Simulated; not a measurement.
# La4S8Cu4, r2SCAN: a self-consistent calculation at fixed positions

Program: an electronic-structure code (development build), plane waves with its own PAW datasets. The cell is a slab in vacuum. It was generated, and needn't be a real material.

## Input

Lengths are in Å, energies in eV and positions fractional. Keys for the starting density, mixing and convergence are left out.

```yaml
crystal:
  lattice:
    - [10.43601, 0.0, 0.0]
    - [0.034374, 7.432714, 0.0]
    - [0.0, 0.0, 15.888879]
  atoms:
    - { symbol: La, position: [0.257365, 0.042822, 0.255207] }
    - { symbol: La, position: [0.891724, 0.547029, 0.121603] }
    - { symbol: La, position: [0.65327, 0.925067, 0.276062] }
    - { symbol: La, position: [0.535827, 0.429105, 0.140112] }
    - { symbol: S, position: [0.33337, 0.617412, 0.033711] }
    - { symbol: S, position: [0.354799, 0.122023, 0.104095] }
    - { symbol: S, position: [0.117826, 0.369627, 0.209072] }
    - { symbol: S, position: [0.09706, 0.864004, 0.164753] }
    - { symbol: Cu, position: [0.931726, 0.148915, 0.219697], spin: 1.0 }
    - { symbol: Cu, position: [0.204402, 0.629581, 0.164647], spin: 1.0 }
    - { symbol: Cu, position: [0.478984, 0.847254, 0.030143], spin: 1.0 }
    - { symbol: Cu, position: [0.227755, 0.369068, 0.079633], spin: 1.0 }
    - { symbol: S, position: [0.7327, 0.236728, 0.149052] }
    - { symbol: S, position: [0.403645, 0.742556, 0.232472] }
    - { symbol: S, position: [0.700274, 0.759771, 0.089566] }
    - { symbol: S, position: [0.038275, 0.277802, 0.015347] }
kpoints:
  mp_grid: { grid: [2, 3, 1], shift: [0.0, 0.0, 0.0] }
magnetization:
  spin_polarized: true
scf:
  occupations: { method: fermi_dirac }
hamiltonian:
  pseudopotentials: { kind: paw }
  xc: r2scan
basis:
  ecutwfc: 500
```

## Result

- Free energy: -58841.2845 eV per cell, -3677.5803 eV per atom (its zero depends on the PAW datasets)
- Energy extrapolated to zero smearing: -58841.1883 eV per cell
- Valence electrons: 168
- k-points at the start of the run: 4
- Spin: collinear
- Total spin moment of the cell: about 1.9 μB

Electrons near each atom are the smooth valence density's integral over a sphere (radii in Å: La 1.40, S 1.32, Cu 1.40). The spheres may overlap, only waves up to 11 Å⁻¹ are summed, and the values aren't ionic charges. The spin moments are the program's own, from other spheres that don't overlap.

| Atom | Electrons | Spin moment, μB |
|---|---|---|
| La 1 | 8.28 | 0.01 |
| La 2 | 8.16 | 0.00 |
| La 3 | 8.07 | 0.21 |
| La 4 | 8.19 | 0.01 |
| S 5 | 5.34 | 0.04 |
| S 6 | 5.35 | 0.02 |
| S 7 | 5.41 | 0.09 |
| S 8 | 5.49 | 0.01 |
| Cu 9 | 18.14 | 0.01 |
| Cu 10 | 18.93 | 0.03 |
| Cu 11 | 18.16 | 0.03 |
| Cu 12 | 18.79 | 0.18 |
| S 13 | 5.44 | 0.00 |
| S 14 | 5.34 | 0.00 |
| S 15 | 5.34 | 0.01 |
| S 16 | 5.10 | 0.38 |

Long-wave Fourier components of the smooth valence density, as its integral over the cell times exp(-iG·r), in electrons:

| h k l | d, Å | Re | Im |
|---|---|---|---|
| 0 0 1 | 15.889 | 90.5 | -113 |
| 1 0 0 | 10.436 | -0.46 | -34.6 |
| 1 0 1 | 8.723 | -27.3 | -36.5 |
| 1 0 -1 | 8.723 | 10.5 | -15.2 |
| 0 0 2 | 7.944 | -18.4 | -86.7 |
| 0 1 0 | 7.433 | -4.39 | 0.64 |
| 0 1 1 | 6.732 | -21.6 | 2.81 |
| 0 1 -1 | 6.732 | -12.7 | 5.32 |
| 1 0 2 | 6.321 | -49.3 | -12.5 |
| 1 0 -2 | 6.321 | -1.70 | -1.80 |
| 1 1 0 | 6.067 | -6.38 | -11.4 |
| 1 -1 0 | 6.041 | -13.2 | 51.3 |
| 1 1 1 | 5.668 | -14.9 | -13.2 |
| 1 1 -1 | 5.668 | -11.4 | 1.73 |

This state isn't known to be the ground state.
